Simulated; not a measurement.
# La2F2O2, PBE with spin-orbit coupling: a self-consistent calculation at fixed positions

Program: an electronic-structure code (development build), plane waves with its own PAW datasets. The cell is a crystal's, with a point defect. It was generated, and needn't be a real material.

## Input

Lengths are in Å, energies in eV and positions fractional. Keys for the starting density, mixing and convergence are left out.

```yaml
crystal:
  lattice:
    - [4.141158, -0.006218, 0.002778]
    - [-0.006218, 4.17744, 0.014983]
    - [0.003974, 0.021433, 5.934059]
  atoms:
    - { symbol: La, position: [0.999853, 0.510551, 0.779761] }
    - { symbol: La, position: [0.506751, 0.012227, 0.226181] }
    - { symbol: F, position: [0.993672, 0.001652, 0.500416] }
    - { symbol: O, position: [0.502762, 0.510208, 0.49887] }
    - { symbol: O, position: [0.99459, 0.002909, 0.989633] }
    - { symbol: F, position: [0.520029, 0.515092, 0.001521] }
kpoints:
  mp_grid: { grid: [4, 4, 3], shift: [0.0, 0.5, 0.0] }
magnetization:
  noncollinear: true
  spin_orbit: true
scf:
  occupations: { method: fermi_dirac, width: 0.0264 }
hamiltonian:
  pseudopotentials: { kind: paw_fr }
  xc: pbe
basis:
  ecutwfc: 420
```

## Result

- Free energy: -15273.9603 eV per cell, -2545.6600 eV per atom (its zero depends on the PAW datasets)
- Energy extrapolated to zero smearing: -15273.9603 eV per cell
- Valence electrons: 48
- k-points at the start of the run: 24
- Spin: spinor wavefunctions, with every site's spin moment under 0.01 μB

Electrons near each atom are the smooth valence density's integral over a sphere (radii in Å: La 1.40, F 0.96, O 0.95). The spheres may overlap, only waves up to 11 Å⁻¹ are summed, and the values aren't ionic charges.

| Atom | Electrons |
|---|---|
| La 1 | 8.15 |
| La 2 | 8.12 |
| F 3 | 6.69 |
| O 4 | 5.56 |
| O 5 | 5.67 |
| F 6 | 6.76 |

Long-wave Fourier components of the smooth valence density, as the integral over the cell of the density times exp(-iG·r), in electrons:

| h k l | d, Å | Re | Im |
|---|---|---|---|
| 0 0 1 | 5.934 | 2.50 | 0.25 |
| 0 1 0 | 4.177 | 0.05 | 0.71 |
| 1 0 0 | 4.141 | 0.08 | 1.58 |
| 0 1 1 | 3.428 | -2.60 | -9.10 |
| 0 1 -1 | 3.404 | -1.25 | 9.43 |
| 1 0 1 | 3.398 | -1.34 | 10.7 |
| 1 0 -1 | 3.394 | -1.74 | -9.45 |
| 0 0 2 | 2.967 | 12.6 | 0.81 |
| 1 -1 0 | 2.945 | 12.2 | 0.15 |
| 1 1 0 | 2.937 | 12.1 | -0.61 |
| 1 -1 -1 | 2.643 | -1.14 | -0.67 |
| 1 1 1 | 2.638 | -1.02 | -0.57 |
| 1 -1 1 | 2.634 | -0.99 | -0.23 |
| 1 1 -1 | 2.626 | -1.31 | -0.97 |

This state isn't known to be the ground state.
